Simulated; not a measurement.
# F4Sr2Ru, a composed functional: a self-consistent calculation at fixed positions

Program: an electronic-structure code (development build), plane waves with its own PAW datasets. The cell is a known structure type with other elements put in, at an estimated volume. It was generated, and needn't be a real material.

## Input

Lengths are in Å, energies in eV and positions fractional. Keys for the starting density, mixing and convergence are left out.

```yaml
crystal:
  lattice:
    - [0.0, 4.035612, 0.0]
    - [4.035612, 0.0, 0.0]
    - [2.017806, 2.017806, -6.617845]
  atoms:
    - { symbol: F, position: [0.0, 0.5, 0.0] }
    - { symbol: F, position: [0.5, 0.0, 0.0] }
    - { symbol: Sr, position: [0.3538, 0.3538, 0.2924] }
    - { symbol: Sr, position: [0.6462, 0.6462, 0.7076] }
    - { symbol: Ru, position: [0.0, 0.0, 0.0] }
    - { symbol: F, position: [0.1625, 0.1625, 0.675] }
    - { symbol: F, position: [0.8375, 0.8375, 0.325] }
kpoints:
  mp_grid: { grid: [5, 5, 3], shift: [0.0, 0.0, 0.0] }
magnetization:
  spin_polarized: false
scf:
  occupations: { method: tetrahedron }
  lower_state_search: "off"
hamiltonian:
  pseudopotentials: { kind: paw }
  xc: { exchange: { rpw86: 0.73, rpbe: 0.27 }, correlation: lyp }
basis:
  ecutwfc: 420
```

## Result

- Free energy: -16317.0030 eV per cell, -2331.0004 eV per atom (its zero depends on the PAW datasets)
- Valence electrons: 64
- k-points at the start of the run: 24
- Spin: not polarised

Electrons near each atom are the smooth valence density's integral over a sphere (radii in Å: F 0.96, Sr 1.40, Ru 1.40). The spheres may overlap, only waves up to 11 Å⁻¹ are summed, and the values aren't ionic charges.

| Atom | Electrons |
|---|---|
| F 1 | 6.81 |
| F 2 | 6.81 |
| Sr 3 | 8.02 |
| Sr 4 | 8.02 |
| Ru 5 | 15.60 |
| F 6 | 6.70 |
| F 7 | 6.70 |

Long-wave Fourier components of the smooth valence density, as its integral over the cell times exp(-iG·r), in electrons:

| h k l | d, Å | Re | Im |
|---|---|---|---|
| 0 0 1 | 6.618 | 17.2 | 0.00 |
| 0 1 0 | 3.860 | 10.9 | 0.00 |
| 0 1 1 | 3.860 | 10.9 | 0.00 |
| 1 0 0 | 3.860 | 10.9 | 0.00 |
| 1 0 1 | 3.860 | 10.9 | 0.00 |
| 0 0 2 | 3.309 | 6.42 | 0.00 |
| 0 1 2 | 2.978 | 7.29 | 0.00 |
| 0 1 -1 | 2.978 | 7.29 | 0.00 |
| 1 0 2 | 2.978 | 7.29 | 0.00 |
| 1 0 -1 | 2.978 | 7.29 | 0.00 |
| 1 1 1 | 2.854 | 18.0 | 0.00 |
| 1 -1 0 | 2.854 | 18.0 | 0.00 |
| 1 1 0 | 2.620 | -8.17 | 0.00 |
| 1 1 2 | 2.620 | -8.17 | 0.00 |

This state isn't known to be the ground state.
